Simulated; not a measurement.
# Pr4Bi4, a composed functional: a self-consistent calculation at fixed positions

Program: an electronic-structure code (development build), plane waves with its own PAW datasets. The cell is disordered. It was generated, and needn't be a real material.

## Input

Lengths are in Å, energies in eV and positions fractional. Keys for the starting density, mixing and convergence are left out.

```yaml
crystal:
  lattice:
    - [7.348396, -0.031744, 0.027284]
    - [0.61233, 7.256981, 0.472186]
    - [-0.068391, 0.241543, 5.525673]
  atoms:
    - { symbol: Pr, position: [0.579525, 0.321014, 0.03822] }
    - { symbol: Pr, position: [0.618108, 0.811447, 0.120083] }
    - { symbol: Pr, position: [0.288235, 0.869841, 0.608481] }
    - { symbol: Pr, position: [0.061612, 0.132253, 0.069641] }
    - { symbol: Bi, position: [0.928854, 0.625494, 0.539] }
    - { symbol: Bi, position: [0.177431, 0.566004, 0.068321] }
    - { symbol: Bi, position: [0.807635, 0.184464, 0.559871] }
    - { symbol: Bi, position: [0.245196, 0.336668, 0.550191] }
kpoints:
  mp_grid: { grid: [3, 3, 4], shift: [0.5, 0.0, 0.5] }
magnetization:
  spin_polarized: false
scf:
  occupations: { method: gaussian, width: 0.2258 }
  lower_state_search: standard
hamiltonian:
  pseudopotentials: { kind: paw }
  xc: { exchange: r2scan, correlation: pbe }
basis:
  ecutwfc: 500
```

## Result

- Free energy: -77422.6326 eV per cell, -9677.8291 eV per atom (its zero depends on the PAW datasets)
- Energy extrapolated to zero smearing: -77422.0229 eV per cell
- Valence electrons: 112
- k-points at the start of the run: 18
- Spin: not polarised

Electrons near each atom are the smooth valence density's integral over a sphere (radii in Å: Pr 1.40, Bi 1.40). The spheres may overlap, only waves up to 11 Å⁻¹ are summed, and the values aren't ionic charges.

| Atom | Electrons |
|---|---|
| Pr 1 | 10.37 |
| Pr 2 | 10.35 |
| Pr 3 | 10.39 |
| Pr 4 | 10.39 |
| Bi 5 | 12.85 |
| Bi 6 | 12.89 |
| Bi 7 | 12.88 |
| Bi 8 | 12.92 |

Long-wave Fourier components of the smooth valence density, as its integral over the cell times exp(-iG·r), in electrons:

| h k l | d, Å | Re | Im |
|---|---|---|---|
| 1 0 0 | 7.324 | 12.7 | -9.16 |
| 0 1 0 | 7.232 | -8.69 | -8.66 |
| 0 0 1 | 5.499 | -5.85 | -0.78 |
| 1 1 0 | 5.369 | -2.61 | 7.08 |
| 1 -1 0 | 4.949 | -8.33 | 9.74 |
| 0 1 1 | 4.625 | 2.70 | 4.61 |
| 1 0 -1 | 4.435 | -15.3 | -4.64 |
| 1 0 1 | 4.361 | -9.13 | 2.04 |
| 0 1 -1 | 4.166 | -4.22 | 0.69 |
| 1 1 1 | 3.978 | 9.41 | 4.77 |
| 1 -1 -1 | 3.846 | 0.00 | 13.1 |
| 1 1 -1 | 3.718 | 6.22 | -2.49 |
| 2 0 0 | 3.662 | -13.4 | -8.88 |
| 0 2 0 | 3.616 | -15.0 | -5.04 |

This state isn't known to be the ground state.
